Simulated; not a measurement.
# Ba4Ag8S8, r2SCAN: a self-consistent calculation at fixed positions

Program: an electronic-structure code (development build), plane waves with its own PAW datasets. The cell is a slab in vacuum. It was generated, and needn't be a real material.

## Input

Lengths are in Å, energies in eV and positions fractional. Keys for the starting density, mixing and convergence are left out.

```yaml
crystal:
  lattice:
    - [7.654938, 0.0, 0.0]
    - [3.786687, 7.703384, 0.0]
    - [0.0, 0.0, 25.14149052]
  atoms:
    - { symbol: Ba, position: [0.913978, 0.003674, 0.33808656] }
    - { symbol: Ba, position: [0.494624, 0.87615, 0.42080754] }
    - { symbol: Ba, position: [0.04852, 0.812138, 0.51192938] }
    - { symbol: Ba, position: [0.588737, 0.727276, 0.59212409] }
    - { symbol: Ag, position: [0.98041, 0.550243, 0.39267008] }
    - { symbol: Ag, position: [0.554578, 0.467643, 0.47871929] }
    - { symbol: Ag, position: [0.085606, 0.394033, 0.56770018] }
    - { symbol: Ag, position: [0.632675, 0.315303, 0.66037456] }
    - { symbol: Ag, position: [0.447672, 0.328438, 0.38077722] }
    - { symbol: Ag, position: [0.992726, 0.257065, 0.46193363] }
    - { symbol: Ag, position: [0.533158, 0.156894, 0.54762883] }
    - { symbol: Ag, position: [0.07102, 0.088965, 0.63491108] }
    - { symbol: S, position: [0.178876, 0.232274, 0.35656765] }
    - { symbol: S, position: [0.692674, 0.151962, 0.44281836] }
    - { symbol: S, position: [0.282461, 0.03221, 0.53099568] }
    - { symbol: S, position: [0.80968, 0.95467, 0.61487264] }
    - { symbol: S, position: [0.27765, 0.679111, 0.39975361] }
    - { symbol: S, position: [0.809272, 0.586655, 0.48606212] }
    - { symbol: S, position: [0.350859, 0.51461, 0.57450436] }
    - { symbol: S, position: [0.90372, 0.43285, 0.66191344] }
kpoints:
  mp_grid: { grid: [3, 3, 1], shift: [0.5, 0.0, 0.0] }
magnetization:
  spin_polarized: false
scf:
  occupations: { method: cold, width: 0.0225 }
  lower_state_search: "off"
hamiltonian:
  pseudopotentials: { kind: paw }
  xc: r2scan
efield:
  axis: 3
  dipole_correction: true
basis:
  ecutwfc: 500
```

## Result

- Free energy: -91949.2565 eV per cell, -4597.4628 eV per atom (its zero depends on the PAW datasets)
- Energy extrapolated to zero smearing: -91949.2565 eV per cell
- Valence electrons: 240
- k-points at the start of the run: 5
- Spin: not polarised

Electrons near each atom are the smooth valence density's integral over a sphere (radii in Å: Ba 1.40, Ag 1.40, S 1.32). The spheres may overlap, only waves up to 11 Å⁻¹ are summed, and the values aren't ionic charges.

| Atom | Electrons |
|---|---|
| Ba 1 | 7.29 |
| Ba 2 | 7.36 |
| Ba 3 | 7.36 |
| Ba 4 | 7.35 |
| Ag 5 | 17.92 |
| Ag 6 | 17.98 |
| Ag 7 | 17.91 |
| Ag 8 | 17.81 |
| Ag 9 | 18.03 |
| Ag 10 | 17.91 |
| Ag 11 | 17.93 |
| Ag 12 | 17.84 |
| S 13 | 5.20 |
| S 14 | 5.34 |
| S 15 | 5.28 |
| S 16 | 5.20 |
| S 17 | 5.26 |
| S 18 | 5.34 |
| S 19 | 5.24 |
| S 20 | 5.14 |

Long-wave Fourier components of the smooth valence density, as its integral over the cell times exp(-iG·r), in electrons:

| h k l | d, Å | Re | Im |
|---|---|---|---|
| 0 0 1 | 25.142 | -194 | 7.14 |
| 0 0 2 | 12.571 | 88.2 | -5.11 |
| 0 0 3 | 8.380 | 8.04 | -4.94 |
| 0 1 0 | 7.703 | -27.1 | -65.2 |
| 0 1 1 | 7.365 | 37.8 | 58.3 |
| 0 1 -1 | 7.365 | 11.1 | 39.6 |
| 1 0 0 | 6.870 | 7.09 | 6.82 |
| 1 1 0 | 6.841 | 6.70 | 2.16 |
| 1 0 1 | 6.627 | -13.8 | -3.46 |
| 1 0 -1 | 6.627 | 7.93 | -2.44 |
| 1 1 1 | 6.601 | 14.6 | 12.5 |
| 1 1 -1 | 6.601 | -14.8 | -13.2 |
| 0 1 2 | 6.568 | -31.9 | -33.4 |
| 0 1 -2 | 6.568 | -2.71 | 5.51 |

This state isn't known to be the ground state.
